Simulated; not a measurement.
# O2, PBE: a self-consistent calculation at fixed positions

Program: an electronic-structure code (development build), plane waves with its own PAW datasets. The system is an isolated atom, molecule or cluster in a periodic box.

## Input

Lengths are in Å, energies in eV and positions fractional. Keys for the starting density, mixing and convergence are left out.

```yaml
crystal:
  lattice:
    - [8.798202, 0.0, 0.0]
    - [0.0, 9.22362, 0.0]
    - [0.0, 0.0, 10.059266]
  atoms:
    - { symbol: O, position: [0.684153, 0.598044, 0.426302] }
    - { symbol: O, position: [0.842393, 0.594073, 0.348649] }
kpoints:
  mp_grid: { grid: [1, 1, 1], shift: [0.0, 0.0, 0.0] }
magnetization:
  spin_polarized: false
scf:
  occupations: { method: fermi_dirac }
  lower_state_search: "off"
hamiltonian:
  pseudopotentials: { kind: paw }
  xc: pbe
basis:
  ecutwfc: 420
```

## Result

- Free energy: -1126.7655 eV per cell, -563.3828 eV per atom (its zero depends on the PAW datasets)
- Energy extrapolated to zero smearing: -1126.6269 eV per cell
- Valence electrons: 12
- k-points at the start of the run: 1
- Spin: not polarised

Electrons near each atom are the smooth valence density's integral over a sphere (radii in Å: O 0.95). The spheres may overlap, only waves up to 11 Å⁻¹ are summed, and the values aren't ionic charges.

| Atom | Electrons |
|---|---|
| O 1 | 5.17 |
| O 2 | 5.17 |

Long-wave Fourier components of the smooth valence density, as its integral over the cell times exp(-iG·r), in electrons:

| h k l | d, Å | Re | Im |
|---|---|---|---|
| 0 0 1 | 10.059 | -8.55 | -7.31 |
| 0 1 0 | 9.224 | -9.47 | 6.53 |
| 1 0 0 | 8.798 | 0.84 | 10.1 |
| 0 1 1 | 6.798 | 10.7 | 1.11 |
| 0 1 -1 | 6.798 | 2.78 | -10.5 |
| 1 0 1 | 6.622 | 6.26 | -8.71 |
| 1 0 -1 | 6.622 | -5.84 | -5.78 |
| 1 1 0 | 6.366 | -6.19 | -7.54 |
| 1 -1 0 | 6.366 | 4.78 | -8.35 |
| 1 1 1 | 5.380 | -0.21 | 10.3 |
| 1 1 -1 | 5.380 | 7.84 | 1.40 |
| 1 -1 1 | 5.380 | -9.66 | 3.46 |
| 1 -1 -1 | 5.380 | 1.45 | 7.66 |
| 0 0 2 | 5.030 | 1.44 | 9.14 |

This state isn't known to be the ground state.
